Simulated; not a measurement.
# C2H4Cl2F2Br, a composed functional: a self-consistent calculation at fixed positions

Program: an electronic-structure code (development build), plane waves with its own PAW datasets. The cell is a crystal's, with a point defect. It was generated, and needn't be a real material.

## Input

Lengths are in Å, energies in eV and positions fractional. Keys for the starting density, mixing and convergence are left out.

```yaml
crystal:
  lattice:
    - [7.157599, -0.00016, -0.001275]
    - [-9.8e-05, 4.388655, -0.001099]
    - [-1.659808, -0.001226, 5.048723]
  atoms:
    - { symbol: C, position: [0.177001, 0.850208, 0.351025] }
    - { symbol: C, position: [0.802751, 0.368922, 0.628304] }
    - { symbol: H, position: [0.148624, 0.626753, 0.285759] }
    - { symbol: H, position: [0.840935, 0.113479, 0.704381] }
    - { symbol: H, position: [0.250245, 0.895936, 0.584788] }
    - { symbol: H, position: [0.734229, 0.403883, 0.421957] }
    - { symbol: Cl, position: [0.359104, 0.991341, 0.16017] }
    - { symbol: Cl, position: [0.634543, 0.503251, 0.839275] }
    - { symbol: F, position: [0.015155, 0.045952, 0.280095] }
    - { symbol: F, position: [0.979125, 0.534381, 0.742774] }
    - { symbol: Br, position: [0.219967, 0.339989, 0.560368] }
kpoints:
  mp_grid: { grid: [3, 4, 4], shift: [0.5, 0.5, 0.0] }
magnetization:
  spin_polarized: false
scf:
  occupations: { method: cold, width: 0.0117 }
  lower_state_search: "off"
hamiltonian:
  pseudopotentials: { kind: paw }
  xc: { exchange: r2scan, correlation: pbe }
total_charge: 1
basis:
  ecutwfc: 500
```

## Result

- Free energy: -7141.8293 eV per cell, -649.2572 eV per atom (its zero depends on the PAW datasets)
- Energy extrapolated to zero smearing: -7141.8294 eV per cell
- Valence electrons: 46
- k-points at the start of the run: 24
- Spin: not polarised

Electrons near each atom are the smooth valence density's integral over a sphere (radii in Å: C 1.06, H 0.66, Cl 1.28, F 0.96, Br 1.40). The spheres may overlap, only waves up to 11 Å⁻¹ are summed, and the values aren't ionic charges.

| Atom | Electrons |
|---|---|
| C 1 | 4.42 |
| C 2 | 4.29 |
| H 3 | 0.96 |
| H 4 | 0.75 |
| H 5 | 0.74 |
| H 6 | 0.90 |
| Cl 7 | 6.11 |
| Cl 8 | 6.09 |
| F 9 | 6.81 |
| F 10 | 6.80 |
| Br 11 | 5.96 |

Long-wave Fourier components of the smooth valence density, as its integral over the cell times exp(-iG·r), in electrons:

| h k l | d, Å | Re | Im |
|---|---|---|---|
| 1 0 0 | 6.799 | 9.88 | -5.34 |
| 0 0 1 | 5.048 | -6.10 | 1.74 |
| 1 0 -1 | 4.842 | 3.79 | 3.89 |
| 0 1 0 | 4.389 | -2.76 | -3.56 |
| 1 -1 0 | 3.688 | -2.24 | -8.30 |
| 1 1 0 | 3.687 | 1.77 | -9.94 |
| 1 0 1 | 3.556 | -15.5 | 2.88 |
| 2 0 0 | 3.400 | 1.35 | -1.49 |
| 2 0 -1 | 3.345 | 3.41 | 2.41 |
| 0 1 -1 | 3.313 | -0.53 | 21.8 |
| 0 1 1 | 3.311 | 2.92 | -15.7 |
| 1 1 -1 | 3.252 | 0.45 | 6.63 |
| 1 -1 -1 | 3.251 | -0.58 | 3.04 |
| 1 -1 1 | 2.764 | 1.02 | -7.49 |

This state isn't known to be the ground state.
